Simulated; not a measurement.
# Rb2NaCrF6, HSE06: a self-consistent calculation at fixed positions

Program: an electronic-structure code (development build), plane waves with its own PAW datasets. The cell is strained, with displaced atoms. It was generated, and needn't be a real material.

## Input

Lengths are in Å, energies in eV and positions fractional. Keys for the starting density, mixing and convergence are left out.

```yaml
crystal:
  lattice:
    - [-0.058661, 4.369667, 4.204364]
    - [4.273266, -0.023517, 4.16922]
    - [4.276283, 4.33754, -0.026535]
  atoms:
    - { symbol: Rb, position: [0.263469, 0.25399, 0.23176] }
    - { symbol: Rb, position: [0.734324, 0.759025, 0.750182] }
    - { symbol: Na, position: [0.510736, 0.468484, 0.496144] }
    - { symbol: Cr, position: [0.020389, 0.030571, 0.970537] }
    - { symbol: F, position: [0.760845, 0.243203, 0.211622] }
    - { symbol: F, position: [0.23872, 0.771576, 0.212065] }
    - { symbol: F, position: [0.222169, 0.763154, 0.75364] }
    - { symbol: F, position: [0.75128, 0.213478, 0.778867] }
    - { symbol: F, position: [0.213008, 0.223418, 0.78362] }
    - { symbol: F, position: [0.750572, 0.758644, 0.233006] }
kpoints:
  mp_grid: { grid: [2, 2, 2], shift: [0, 0, 0] }
magnetization:
  spin_polarized: false
scf:
  occupations: { method: fermi_dirac, width: 0.074 }
hamiltonian:
  pseudopotentials: { kind: paw }
  xc: hse06
basis:
  ecutwfc: 420
```

## Result

The hybrid ran on the mesh above. Its free energy and density were then corrected to a 4×4×4 mesh, by adding the change that a PBE run showed between the two meshes.

- Free energy: -16259.5498 eV per cell, -1625.9550 eV per atom (its zero depends on the PAW datasets)
- Valence electrons: 83
- k-points at the start of the run: 8
- Spin: not polarised

Electrons near each atom are the smooth valence density's integral over a sphere (radii in Å: Rb 1.40, Na 1.40, Cr 1.40, F 0.96). The spheres may overlap, only waves up to 11 Å⁻¹ are summed, and the values aren't ionic charges.

| Atom | Electrons |
|---|---|
| Rb 1 | 7.46 |
| Rb 2 | 7.46 |
| Na 3 | 8.41 |
| Cr 4 | 14.39 |
| F 5 | 6.75 |
| F 6 | 6.73 |
| F 7 | 6.72 |
| F 8 | 6.74 |
| F 9 | 6.88 |
| F 10 | 6.72 |

Long-wave Fourier components of the smooth valence density, as the integral over the cell of the density times exp(-iG·r), in electrons:

| h k l | d, Å | Re | Im |
|---|---|---|---|
| 1 0 0 | 5.000 | 6.11 | -0.50 |
| 0 0 1 | 4.952 | 10.8 | 1.95 |
| 0 1 0 | 4.944 | 8.50 | -3.29 |
| 1 1 1 | 4.910 | 6.63 | -2.15 |
| 1 0 1 | 4.365 | 19.4 | 1.65 |
| 0 1 1 | 4.303 | 19.3 | 1.28 |
| 1 1 0 | 4.200 | 19.2 | -2.77 |
| 1 -1 0 | 3.084 | 13.5 | -0.76 |
| 1 1 2 | 3.045 | 14.1 | -1.13 |
| 2 1 1 | 3.029 | 13.3 | -3.50 |
| 1 0 -1 | 3.028 | 13.5 | -5.04 |
| 0 1 -1 | 3.024 | 13.6 | -5.88 |
| 1 2 1 | 2.984 | 12.5 | -2.39 |
| 2 0 1 | 2.634 | 1.91 | 0.30 |

This state isn't known to be the ground state. Spin polarisation was switched off, and a magnetic state may lie much lower.
